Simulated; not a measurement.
# NDy2, a composed functional: a self-consistent calculation at fixed positions

Program: an electronic-structure code (development build), plane waves with its own PAW datasets. The cell is a known structure type with other elements put in, at an estimated volume. It was generated, and needn't be a real material.

## Input

Lengths are in Å, energies in eV and positions fractional. Keys for the starting density, mixing and convergence are left out.

```yaml
crystal:
  lattice:
    - [0.0, 2.93034125, 2.93034125]
    - [2.93034125, 0.0, 2.93034125]
    - [2.93034125, 2.93034125, 0.0]
  atoms:
    - { symbol: "N", position: [0.0, 0.0, 0.0] }
    - { symbol: Dy, position: [0.25, 0.25, 0.25] }
    - { symbol: Dy, position: [0.75, 0.75, 0.75] }
kpoints:
  mp_grid: { grid: [5, 5, 5], shift: [0.0, 0.0, 0.0] }
magnetization:
  spin_polarized: false
scf:
  occupations: { method: fermi_dirac, width: 0.0951 }
  lower_state_search: "off"
hamiltonian:
  pseudopotentials: { kind: paw }
  xc: { exchange: rpw86, correlation: lda }
basis:
  ecutwfc: 420
```

## Result

- Free energy: -21883.7249 eV per cell, -7294.5750 eV per atom (its zero depends on the PAW datasets)
- Energy extrapolated to zero smearing: -21883.3355 eV per cell
- Valence electrons: 45
- k-points at the start of the run: 10
- Spin: not polarised

Electrons near each atom are the smooth valence density's integral over a sphere (radii in Å: N 1.02, Dy 1.40). The spheres may overlap, only waves up to 11 Å⁻¹ are summed, and the values aren't ionic charges.

| Atom | Electrons |
|---|---|
| N 1 | 4.85 |
| Dy 2 | 18.27 |
| Dy 3 | 18.27 |

Long-wave Fourier components of the smooth valence density, as its integral over the cell times exp(-iG·r), in electrons:

| h k l | d, Å | Re | Im |
|---|---|---|---|
| 1 1 1 | 3.384 | 3.80 | 0.00 |
| 0 1 0 | 3.384 | 3.80 | 0.00 |
| 1 0 0 | 3.384 | 3.80 | 0.00 |
| 0 0 1 | 3.384 | 3.80 | 0.00 |
| 0 1 1 | 2.930 | -21.5 | 0.00 |
| 1 0 1 | 2.930 | -21.5 | 0.00 |
| 1 1 0 | 2.930 | -21.5 | 0.00 |
| 1 2 1 | 2.072 | 20.4 | 0.00 |
| 2 1 1 | 2.072 | 20.4 | 0.00 |
| 0 1 -1 | 2.072 | 20.4 | 0.00 |
| 1 0 -1 | 2.072 | 20.4 | 0.00 |
| 1 1 2 | 2.072 | 20.4 | 0.00 |
| 1 -1 0 | 2.072 | 20.4 | 0.00 |
| 0 2 1 | 1.767 | 1.59 | 0.00 |

A later search on this cell and these settings reached a state 23 meV per atom lower, so the state above isn't the ground state.
